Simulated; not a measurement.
# CsHg, PBE0: a self-consistent calculation at fixed positions

Program: an electronic-structure code (development build), plane waves with its own PAW datasets. The cell is a known structure type with other elements put in, at an estimated volume. It was generated, and needn't be a real material.

## Input

Lengths are in Å, energies in eV and positions fractional. Keys for the starting density, mixing and convergence are left out.

```yaml
crystal:
  lattice:
    - [4.027127, 0.0, 0.0]
    - [0.0, 4.027127, 0.0]
    - [0.0, 0.0, 4.027127]
  atoms:
    - { symbol: Cs, position: [0.0, 0.0, 0.0] }
    - { symbol: Hg, position: [0.5, 0.5, 0.5] }
kpoints:
  mp_grid: { grid: [3, 3, 3], shift: [0, 0, 0] }
magnetization:
  spin_polarized: false
scf:
  occupations: { method: fermi_dirac }
hamiltonian:
  pseudopotentials: { kind: paw }
  xc: pbe0
basis:
  ecutwfc: 420
```

## Result

The hybrid ran on the mesh above. Its free energy and density were then corrected to a 5×5×5 mesh, by adding the change that a PBE run showed between the two meshes.

- Free energy: -19488.1106 eV per cell, -9744.0553 eV per atom (its zero depends on the PAW datasets)
- Valence electrons: 29
- k-points at the start of the run: 4
- Spin: not polarised

Electrons near each atom are the smooth valence density's integral over a sphere (radii in Å: Cs 1.40, Hg 1.40). The spheres may overlap, only waves up to 11 Å⁻¹ are summed, and the values aren't ionic charges.

| Atom | Electrons |
|---|---|
| Cs 1 | 6.73 |
| Hg 2 | 18.60 |

Long-wave Fourier components of the smooth valence density, as the integral over the cell of the density times exp(-iG·r), in electrons:

| h k l | d, Å | Re | Im |
|---|---|---|---|
| 0 0 1 | 4.027 | -10.6 | 0.00 |
| 0 1 0 | 4.027 | -10.6 | 0.00 |
| 1 0 0 | 4.027 | -10.6 | 0.00 |
| 0 1 1 | 2.848 | 14.6 | 0.00 |
| 0 1 -1 | 2.848 | 14.6 | 0.00 |
| 1 0 1 | 2.848 | 14.6 | 0.00 |
| 1 0 -1 | 2.848 | 14.6 | 0.00 |
| 1 1 0 | 2.848 | 14.6 | 0.00 |
| 1 -1 0 | 2.848 | 14.6 | 0.00 |
| 1 1 1 | 2.325 | -8.16 | 0.00 |
| 1 1 -1 | 2.325 | -8.16 | 0.00 |
| 1 -1 1 | 2.325 | -8.16 | 0.00 |
| 1 -1 -1 | 2.325 | -8.16 | 0.00 |
| 0 0 2 | 2.014 | 8.50 | 0.00 |

This state isn't known to be the ground state.
